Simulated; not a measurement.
# S2TlNi2, PBE: a self-consistent calculation at fixed positions

Program: an electronic-structure code (development build), plane waves with its own PAW datasets. The cell is a known structure type with other elements put in, then strained and with its atoms displaced. It was generated, and needn't be a real material.

## Input

Lengths are in Å, energies in eV and positions fractional. Keys for the starting density, mixing and convergence are left out.

```yaml
crystal:
  lattice:
    - [0.00134, 3.828459, 0.002857]
    - [3.831085, 0.00134, 0.002381]
    - [1.912106, 1.909971, -6.594599]
  atoms:
    - { symbol: S, position: [0.363735, 0.322388, 0.302803] }
    - { symbol: S, position: [0.630823, 0.657894, 0.754315] }
    - { symbol: Tl, position: [0.016694, 0.027117, 0.993366] }
    - { symbol: Ni, position: [0.705336, 0.282884, 0.511365] }
    - { symbol: Ni, position: [0.247223, 0.753808, 0.490696] }
kpoints:
  mp_grid: { grid: [5, 5, 3], shift: [0.5, 0.5, 0.5] }
magnetization:
  spin_polarized: false
scf:
  occupations: { method: fermi_dirac }
  lower_state_search: "off"
hamiltonian:
  pseudopotentials: { kind: paw }
  xc: pbe
basis:
  ecutwfc: 420
```

## Result

- Free energy: -24928.5794 eV per cell, -4985.7159 eV per atom (its zero depends on the PAW datasets)
- Energy extrapolated to zero smearing: -24928.4645 eV per cell
- Valence electrons: 61
- k-points at the start of the run: 38
- Spin: not polarised

Electrons near each atom are the smooth valence density's integral over a sphere (radii in Å: S 1.32, Tl 1.40, Ni 1.38). The spheres may overlap, only waves up to 11 Å⁻¹ are summed, and the values aren't ionic charges.

| Atom | Electrons |
|---|---|
| S 1 | 5.40 |
| S 2 | 5.22 |
| Tl 3 | 11.16 |
| Ni 4 | 17.57 |
| Ni 5 | 17.59 |

Long-wave Fourier components of the smooth valence density, as its integral over the cell times exp(-iG·r), in electrons:

| h k l | d, Å | Re | Im |
|---|---|---|---|
| 0 0 1 | 6.597 | -24.0 | 0.97 |
| 0 1 0 | 3.680 | 2.10 | -1.27 |
| 1 0 0 | 3.678 | -0.20 | -1.50 |
| 0 1 1 | 3.678 | 7.41 | -1.02 |
| 1 0 1 | 3.675 | 5.94 | 0.43 |
| 0 0 2 | 3.299 | 30.3 | 2.33 |
| 0 1 -1 | 2.891 | 11.5 | -0.38 |
| 1 0 -1 | 2.890 | 15.7 | 0.64 |
| 0 1 2 | 2.887 | 4.13 | -0.88 |
| 1 0 2 | 2.885 | 10.4 | -1.54 |
| 1 1 1 | 2.709 | -15.6 | -2.56 |
| 1 -1 0 | 2.707 | -13.9 | -6.38 |
| 1 1 0 | 2.508 | 28.9 | -0.75 |
| 1 -1 -1 | 2.505 | 28.5 | 6.51 |

This state isn't known to be the ground state.
